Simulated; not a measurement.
# Se8B8, PBE: a self-consistent calculation at fixed positions

Program: an electronic-structure code (development build), plane waves with its own PAW datasets. The cell is a known structure type with other elements put in, at an estimated volume. It was generated, and needn't be a real material.

## Input

Lengths are in Å, energies in eV and positions fractional. Keys for the starting density, mixing and convergence are left out.

```yaml
crystal:
  lattice:
    - [7.941901, 0.0, 0.0]
    - [0.0, 7.941901, 0.0]
    - [0.0, 0.0, 5.35023]
  atoms:
    - { symbol: Se, position: [0.0, 0.2756, 0.205] }
    - { symbol: Se, position: [0.2244, 0.5, 0.705] }
    - { symbol: Se, position: [0.0, 0.7244, 0.205] }
    - { symbol: Se, position: [0.7756, 0.5, 0.705] }
    - { symbol: Se, position: [0.5, 0.2244, 0.295] }
    - { symbol: Se, position: [0.7244, 0.0, 0.795] }
    - { symbol: Se, position: [0.5, 0.7756, 0.295] }
    - { symbol: Se, position: [0.2756, 0.0, 0.795] }
    - { symbol: B, position: [0.0, 0.1043, 0.3873] }
    - { symbol: B, position: [0.3957, 0.5, 0.8873] }
    - { symbol: B, position: [0.0, 0.8957, 0.3873] }
    - { symbol: B, position: [0.6043, 0.5, 0.8873] }
    - { symbol: B, position: [0.5, 0.3957, 0.1127] }
    - { symbol: B, position: [0.8957, 0.0, 0.6127] }
    - { symbol: B, position: [0.5, 0.6043, 0.1127] }
    - { symbol: B, position: [0.1043, 0.0, 0.6127] }
kpoints:
  mp_grid: { grid: [3, 3, 4], shift: [0.0, 0.0, 0.5] }
magnetization:
  spin_polarized: false
scf:
  occupations: { method: fermi_dirac }
  lower_state_search: "off"
hamiltonian:
  pseudopotentials: { kind: paw }
  xc: pbe
basis:
  ecutwfc: 420
```

## Result

- Free energy: -44988.1626 eV per cell, -2811.7602 eV per atom (its zero depends on the PAW datasets)
- Energy extrapolated to zero smearing: -44987.9929 eV per cell
- Valence electrons: 152
- k-points at the start of the run: 6
- Spin: not polarised

Electrons near each atom are the smooth valence density's integral over a sphere (radii in Å: Se 1.40, B 1.15). The spheres may overlap, only waves up to 11 Å⁻¹ are summed, and the values aren't ionic charges.

| Atom | Electrons |
|---|---|
| Se 1 | 15.23 |
| Se 2 | 15.23 |
| Se 3 | 15.23 |
| Se 4 | 15.23 |
| Se 5 | 15.23 |
| Se 6 | 15.23 |
| Se 7 | 15.23 |
| Se 8 | 15.23 |
| B 9 | 3.87 |
| B 10 | 3.87 |
| B 11 | 3.87 |
| B 12 | 3.87 |
| B 13 | 3.87 |
| B 14 | 3.87 |
| B 15 | 3.87 |
| B 16 | 3.87 |

Long-wave Fourier components of the smooth valence density, as its integral over the cell times exp(-iG·r), in electrons:

| h k l | d, Å | Re | Im |
|---|---|---|---|
| 1 1 0 | 5.616 | -2.81 | 0.00 |
| 1 -1 0 | 5.616 | -2.81 | 0.00 |
| 0 1 1 | 4.437 | 0.90 | 0.00 |
| 0 1 -1 | 4.437 | 0.90 | 0.00 |
| 1 0 1 | 4.437 | 0.90 | 0.00 |
| 1 0 -1 | 4.437 | 0.90 | 0.00 |
| 0 2 0 | 3.971 | 12.1 | 0.00 |
| 2 0 0 | 3.971 | 12.1 | 0.00 |
| 0 2 1 | 3.189 | 0.00 | 87.3 |
| 0 2 -1 | 3.189 | 0.00 | -87.3 |
| 2 0 1 | 3.189 | 0.00 | -87.3 |
| 2 0 -1 | 3.189 | 0.00 | 87.3 |
| 1 2 1 | 2.959 | -17.6 | 0.00 |
| 1 2 -1 | 2.959 | -17.6 | 0.00 |

This state isn't known to be the ground state.
